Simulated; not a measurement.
# SrTiO3, a composed functional: a self-consistent calculation at fixed positions

Program: an electronic-structure code (development build), plane waves with its own PAW datasets. The cell is strained, with displaced atoms. It was generated, and needn't be a real material.

## Input

Lengths are in Å, energies in eV and positions fractional. Keys for the starting density, mixing and convergence are left out.

```yaml
crystal:
  lattice:
    - [3.806182, -0.045703, -0.007002]
    - [-0.045703, 3.814407, 0.017751]
    - [-0.007002, 0.017751, 3.780668]
  atoms:
    - { symbol: Sr, position: [0.472107, 0.486044, 0.519489] }
    - { symbol: Ti, position: [0.964177, 0.99279, 0.014732] }
    - { symbol: O, position: [0.507903, 0.966671, 0.976981] }
    - { symbol: O, position: [0.968481, 0.540935, 0.014904] }
    - { symbol: O, position: [0.973859, 0.974871, 0.479524] }
kpoints:
  mp_grid: { grid: [3, 3, 3], shift: [0, 0, 0] }
magnetization:
  spin_polarized: false
scf:
  occupations: { method: fermi_dirac }
hamiltonian:
  pseudopotentials: { kind: paw }
  xc:
    exchange: pbe
    correlation: pbe
    exx: { coeff: 0.141, omega: 0.175 }
basis:
  ecutwfc: 420
```

## Result

The hybrid ran on the mesh above. Its free energy and density were then corrected to a 5×5×5 mesh, by adding the change that a PBE run showed between the two meshes.

- Free energy: -7754.1910 eV per cell, -1550.8382 eV per atom (its zero depends on the PAW datasets)
- Valence electrons: 40
- k-points at the start of the run: 14
- Spin: not polarised

Electrons near each atom are the smooth valence density's integral over a sphere (radii in Å: Sr 1.40, Ti 1.40, O 0.95). The spheres may overlap, only waves up to 11 Å⁻¹ are summed, and the values aren't ionic charges.

| Atom | Electrons |
|---|---|
| Sr 1 | 8.12 |
| Ti 2 | 13.18 |
| O 3 | 5.86 |
| O 4 | 5.87 |
| O 5 | 5.86 |

Long-wave Fourier components of the smooth valence density, as its integral over the cell times exp(-iG·r), in electrons:

| h k l | d, Å | Re | Im |
|---|---|---|---|
| 0 1 0 | 3.813 | 7.62 | 3.07 |
| 1 0 0 | 3.805 | 7.31 | 2.97 |
| 0 0 1 | 3.780 | 7.55 | -0.46 |
| 1 -1 0 | 2.727 | 6.92 | 0.79 |
| 0 1 1 | 2.697 | 6.54 | 1.28 |
| 1 0 -1 | 2.687 | 5.77 | 5.16 |
| 1 0 1 | 2.677 | 6.44 | -0.10 |
| 0 1 -1 | 2.672 | 6.22 | 2.61 |
| 1 1 0 | 2.662 | 5.77 | 3.72 |
| 1 -1 -1 | 2.221 | -7.38 | 0.85 |
| 1 -1 1 | 2.202 | -7.68 | -0.76 |
| 1 1 1 | 2.181 | -7.34 | -1.44 |
| 1 1 -1 | 2.172 | -7.82 | 0.06 |
| 0 2 0 | 1.907 | 14.3 | 1.36 |

This state isn't known to be the ground state.
